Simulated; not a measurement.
# HoBi, a composed functional: a self-consistent calculation at fixed positions

Program: an electronic-structure code (development build), plane waves with its own PAW datasets. The cell is a known structure type with other elements put in, at an estimated volume. It was generated, and needn't be a real material.

## Input

Lengths are in Å, energies in eV and positions fractional. Keys for the starting density, mixing and convergence are left out.

```yaml
crystal:
  lattice:
    - [0.0, 3.080523, 3.080523]
    - [3.080523, 0.0, 3.080523]
    - [3.080523, 3.080523, 0.0]
  atoms:
    - { symbol: Ho, position: [0.0, 0.0, 0.0] }
    - { symbol: Bi, position: [0.5, 0.5, 0.5] }
kpoints:
  mp_grid: { grid: [3, 3, 3], shift: [0, 0, 0] }
magnetization:
  spin_polarized: false
scf:
  occupations: { method: cold, width: 0.2124 }
hamiltonian:
  pseudopotentials: { kind: paw }
  xc:
    exchange: pbe
    correlation: pbe
    exx: { coeff: 0.42, omega: 0.331 }
basis:
  ecutwfc: 420
```

## Result

The hybrid ran on the mesh above. Its free energy and density were then corrected to a 5×5×5 mesh, by adding the change that a PBE run showed between the two meshes.

- Free energy: -23719.9285 eV per cell, -11859.9643 eV per atom (its zero depends on the PAW datasets)
- Valence electrons: 36
- Spin: not polarised

Electrons near each atom are the smooth valence density's integral over a sphere (radii in Å: Ho 1.40, Bi 1.40). The spheres may overlap, only waves up to 11 Å⁻¹ are summed, and the values aren't ionic charges.

| Atom | Electrons |
|---|---|
| Ho 1 | 18.69 |
| Bi 2 | 13.16 |

Long-wave Fourier components of the smooth valence density, as its integral over the cell times exp(-iG·r), in electrons:

| h k l | d, Å | Re | Im |
|---|---|---|---|
| 0 0 1 | 3.557 | 5.41 | 0.00 |
| 0 1 0 | 3.557 | 5.41 | 0.00 |
| 1 0 0 | 3.557 | 5.41 | 0.00 |
| 1 1 1 | 3.557 | 5.41 | 0.00 |
| 0 1 1 | 3.080 | 21.7 | 0.00 |
| 1 0 1 | 3.080 | 21.7 | 0.00 |
| 1 1 0 | 3.080 | 21.7 | 0.00 |
| 0 1 -1 | 2.178 | 15.2 | 0.00 |
| 1 0 -1 | 2.178 | 15.2 | 0.00 |
| 1 1 2 | 2.178 | 15.3 | 0.00 |
| 1 -1 0 | 2.178 | 15.3 | 0.00 |
| 1 2 1 | 2.178 | 15.2 | 0.00 |
| 2 1 1 | 2.178 | 15.2 | 0.00 |
| 0 1 2 | 1.858 | 4.81 | 0.00 |

A later search on this cell and these settings reached a lower state, so the state above isn't the ground state.
